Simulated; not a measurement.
# PbTiSe3, r2SCANh: a self-consistent calculation at fixed positions

Program: an electronic-structure code (development build), plane waves with its own PAW datasets. The cell is a known structure type with other elements put in, then strained and with its atoms displaced. It was generated, and needn't be a real material.

## Input

Lengths are in Å, energies in eV and positions fractional. Keys for the starting density, mixing and convergence are left out.

```yaml
crystal:
  lattice:
    - [4.991643, -0.195868, 0.049379]
    - [-0.2062, 4.620936, 0.042412]
    - [0.047836, 0.039028, 4.634085]
  atoms:
    - { symbol: Pb, position: [0.011343, 0.980692, 0.003629] }
    - { symbol: Ti, position: [0.496293, 0.503743, 0.495907], spin: 1.0 }
    - { symbol: Se, position: [0.501951, 0.49749, 0.994968] }
    - { symbol: Se, position: [0.502409, 0.006821, 0.506336] }
    - { symbol: Se, position: [0.005739, 0.514917, 0.502965] }
kpoints:
  mp_grid: { grid: [4, 4, 4], shift: [0, 0, 0] }
magnetization:
  spin_polarized: true
scf:
  occupations: { method: gaussian, width: 0.0769 }
hamiltonian:
  pseudopotentials: { kind: paw }
  xc: r2scanh
basis:
  ecutwfc: 500
```

## Result

- Free energy: -30859.8067 eV per cell, -6171.9613 eV per atom (its zero depends on the PAW datasets)
- Energy extrapolated to zero smearing: -30859.8064 eV per cell
- Valence electrons: 74
- k-points at the start of the run: 36
- Spin: collinear
- Total spin moment of the cell: about 0.1 μB

Electrons near each atom are the smooth valence density's integral over a sphere (radii in Å: Pb 1.40, Ti 1.40, Se 1.40). The spheres may overlap, only waves up to 11 Å⁻¹ are summed, and the values aren't ionic charges. The spin moments are the program's own, from other spheres that don't overlap.

| Atom | Electrons | Spin moment, μB |
|---|---|---|
| Pb 1 | 11.72 | 0.00 |
| Ti 2 | 11.48 | 0.06 |
| Se 3 | 15.34 | -0.01 |
| Se 4 | 15.34 | 0.01 |
| Se 5 | 15.18 | 0.01 |

Long-wave Fourier components of the smooth valence density, as its integral over the cell times exp(-iG·r), in electrons:

| h k l | d, Å | Re | Im |
|---|---|---|---|
| 1 0 0 | 4.977 | -12.8 | -1.11 |
| 0 0 1 | 4.633 | -12.6 | 0.73 |
| 0 1 0 | 4.609 | -12.6 | 1.93 |
| 1 -1 0 | 3.533 | 4.50 | -2.63 |
| 1 0 1 | 3.428 | 4.43 | -0.61 |
| 1 0 -1 | 3.356 | 4.35 | 0.59 |
| 0 1 1 | 3.299 | 4.15 | -0.07 |
| 1 1 0 | 3.248 | 4.27 | 2.61 |
| 0 1 -1 | 3.237 | 3.97 | 0.12 |
| 1 -1 1 | 2.810 | 31.3 | -1.64 |
| 1 -1 -1 | 2.808 | 31.3 | -0.43 |
| 1 1 1 | 2.694 | 30.3 | -2.15 |
| 1 1 -1 | 2.626 | 29.7 | -0.96 |
| 2 0 0 | 2.489 | 40.7 | -1.78 |

This state isn't known to be the ground state.
